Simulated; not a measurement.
# Sr2Ge2O6, r2SCAN: a self-consistent calculation at fixed positions

Program: an electronic-structure code (development build), plane waves with its own PAW datasets. The cell is a slab in vacuum. It was generated, and needn't be a real material.

## Input

Lengths are in Å, energies in eV and positions fractional. Keys for the starting density, mixing and convergence are left out.

```yaml
crystal:
  lattice:
    - [3.818191, 0.0, 0.0]
    - [-0.010991, 3.78484, 0.0]
    - [0.0, 0.0, 22.76123214]
  atoms:
    - { symbol: Sr, position: [0.996273, 0.012416, 0.373442] }
    - { symbol: Sr, position: [0.99551, 0.999682, 0.54073178] }
    - { symbol: Ge, position: [0.500031, 0.498946, 0.45906185] }
    - { symbol: Ge, position: [0.508635, 0.508636, 0.62515712] }
    - { symbol: O, position: [0.004376, 0.51185, 0.45804398] }
    - { symbol: O, position: [0.007011, 0.523432, 0.62264481] }
    - { symbol: O, position: [0.504127, 0.999749, 0.45675678] }
    - { symbol: O, position: [0.498618, 0.00297, 0.626558] }
    - { symbol: O, position: [0.508887, 0.502761, 0.37717768] }
    - { symbol: O, position: [0.485019, 0.516117, 0.54177063] }
kpoints:
  mp_grid: { grid: [5, 5, 1], shift: [0.0, 0.0, 0.0] }
magnetization:
  spin_polarized: false
scf:
  occupations: { method: fermi_dirac, width: 0.1492 }
  lower_state_search: "off"
hamiltonian:
  pseudopotentials: { kind: paw }
  xc: r2scan
efield:
  axis: 3
  dipole_correction: true
basis:
  ecutwfc: 500
```

## Result

- Free energy: -19133.6597 eV per cell, -1913.3660 eV per atom (its zero depends on the PAW datasets)
- Energy extrapolated to zero smearing: -19133.6465 eV per cell
- Valence electrons: 84
- k-points at the start of the run: 13
- Spin: not polarised

Electrons near each atom are the smooth valence density's integral over a sphere (radii in Å: Sr 1.40, Ge 1.40, O 0.95). The spheres may overlap, only waves up to 11 Å⁻¹ are summed, and the values aren't ionic charges.

| Atom | Electrons |
|---|---|
| Sr 1 | 8.03 |
| Sr 2 | 8.11 |
| Ge 3 | 14.49 |
| Ge 4 | 13.87 |
| O 5 | 5.82 |
| O 6 | 5.72 |
| O 7 | 5.83 |
| O 8 | 5.73 |
| O 9 | 5.71 |
| O 10 | 5.83 |

Long-wave Fourier components of the smooth valence density, as its integral over the cell times exp(-iG·r), in electrons:

| h k l | d, Å | Re | Im |
|---|---|---|---|
| 0 0 1 | 22.761 | -69.7 | 4.46 |
| 0 0 2 | 11.381 | 35.3 | -4.86 |
| 0 0 3 | 7.587 | -0.10 | -0.26 |
| 0 0 4 | 5.690 | -18.4 | 8.86 |
| 0 0 5 | 4.552 | 15.5 | -16.6 |
| 1 0 0 | 3.818 | -19.5 | 0.41 |
| 0 0 6 | 3.793 | 0.02 | 19.3 |
| 0 1 0 | 3.785 | -19.4 | 1.70 |
| 1 0 1 | 3.766 | 16.4 | -5.18 |
| 1 0 -1 | 3.766 | 16.1 | 4.78 |
| 0 1 1 | 3.734 | 15.2 | -6.23 |
| 0 1 -1 | 3.734 | 17.6 | 3.37 |
| 1 0 2 | 3.620 | -8.56 | 4.99 |
| 1 0 -2 | 3.620 | -8.00 | -5.54 |

This state isn't known to be the ground state.
